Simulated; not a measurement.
# Ca8Ga7Pt8, PBE: a self-consistent calculation at fixed positions

Program: an electronic-structure code (development build), plane waves with its own PAW datasets. The cell is a crystal's, with a point defect. It was generated, and needn't be a real material.

## Input

Lengths are in Å, energies in eV and positions fractional. Keys for the starting density, mixing and convergence are left out.

```yaml
crystal:
  lattice:
    - [7.180317, -0.100311, -0.03362]
    - [-0.123685, 8.6538, 0.012184]
    - [-0.035543, 0.010447, 7.509808]
  atoms:
    - { symbol: Ca, position: [0.016542, 0.138441, 0.69617] }
    - { symbol: Ca, position: [9.8e-05, 0.609584, 0.657571] }
    - { symbol: Ca, position: [0.539815, 0.386201, 0.186956] }
    - { symbol: Ca, position: [0.491338, 0.865579, 0.187218] }
    - { symbol: Ca, position: [0.520527, 0.115693, 0.848411] }
    - { symbol: Ca, position: [0.498605, 0.621537, 0.805708] }
    - { symbol: Ca, position: [0.969872, 0.372022, 0.294392] }
    - { symbol: Ca, position: [0.988784, 0.870476, 0.299753] }
    - { symbol: Ga, position: [0.195041, 0.134142, 0.049648] }
    - { symbol: Ga, position: [0.185449, 0.611886, 0.079584] }
    - { symbol: Ga, position: [0.329953, 0.38575, 0.584371] }
    - { symbol: Ga, position: [0.665834, 0.131812, 0.41787] }
    - { symbol: Ga, position: [0.668229, 0.632658, 0.433292] }
    - { symbol: Ga, position: [0.846924, 0.376842, 0.90304] }
    - { symbol: Ga, position: [0.84487, 0.887139, 0.968417] }
    - { symbol: Pt, position: [0.307764, 0.116362, 0.395798] }
    - { symbol: Pt, position: [0.305441, 0.619264, 0.40397] }
    - { symbol: Pt, position: [0.212071, 0.388322, 0.911207] }
    - { symbol: Pt, position: [0.234964, 0.897303, 0.887584] }
    - { symbol: Pt, position: [0.806843, 0.138143, 0.084625] }
    - { symbol: Pt, position: [0.792362, 0.608427, 0.124297] }
    - { symbol: Pt, position: [0.719744, 0.378615, 0.615356] }
    - { symbol: Pt, position: [0.676992, 0.866361, 0.608964] }
kpoints:
  mp_grid: { grid: [3, 2, 3], shift: [0.0, 0.5, 0.0] }
magnetization:
  spin_polarized: false
scf:
  occupations: { method: fermi_dirac }
  lower_state_search: "off"
hamiltonian:
  pseudopotentials: { kind: paw }
  xc: pbe
basis:
  ecutwfc: 420
```

## Result

- Free energy: -141216.6494 eV per cell, -6139.8543 eV per atom (its zero depends on the PAW datasets)
- Energy extrapolated to zero smearing: -141216.4450 eV per cell
- Valence electrons: 315
- k-points at the start of the run: 9
- Spin: not polarised

Electrons near each atom are the smooth valence density's integral over a sphere (radii in Å: Ca 1.40, Ga 1.40, Pt 1.40). The spheres may overlap, only waves up to 11 Å⁻¹ are summed, and the values aren't ionic charges.

| Atom | Electrons |
|---|---|
| Ca 1 | 8.54 |
| Ca 2 | 8.54 |
| Ca 3 | 8.62 |
| Ca 4 | 8.56 |
| Ca 5 | 8.64 |
| Ca 6 | 8.57 |
| Ca 7 | 8.64 |
| Ca 8 | 8.53 |
| Ga 9 | 12.31 |
| Ga 10 | 12.25 |
| Ga 11 | 12.16 |
| Ga 12 | 12.11 |
| Ga 13 | 12.40 |
| Ga 14 | 12.49 |
| Ga 15 | 12.19 |
| Pt 16 | 16.91 |
| Pt 17 | 17.06 |
| Pt 18 | 17.21 |
| Pt 19 | 16.98 |
| Pt 20 | 17.19 |
| Pt 21 | 17.11 |
| Pt 22 | 17.15 |
| Pt 23 | 16.94 |

Long-wave Fourier components of the smooth valence density, as the integral over the cell of the density times exp(-iG·r), in electrons:

| h k l | d, Å | Re | Im |
|---|---|---|---|
| 0 1 0 | 8.651 | -14.1 | -11.8 |
| 0 0 1 | 7.510 | 14.6 | -5.54 |
| 1 0 0 | 7.178 | -1.58 | 10.8 |
| 0 1 1 | 5.678 | 20.1 | -5.36 |
| 0 1 -1 | 5.664 | 3.85 | -0.28 |
| 1 -1 0 | 5.602 | 2.19 | 6.53 |
| 1 1 0 | 5.449 | -4.77 | -3.00 |
| 1 0 -1 | 5.213 | 34.8 | -11.5 |
| 1 0 1 | 5.165 | 38.1 | -9.57 |
| 1 -1 -1 | 4.510 | -0.69 | -1.45 |
| 1 -1 1 | 4.471 | -14.0 | 1.85 |
| 1 1 -1 | 4.422 | 1.55 | -4.78 |
| 1 1 1 | 4.399 | 6.77 | -8.10 |
| 0 2 0 | 4.326 | 11.3 | -10.6 |

This state isn't known to be the ground state.
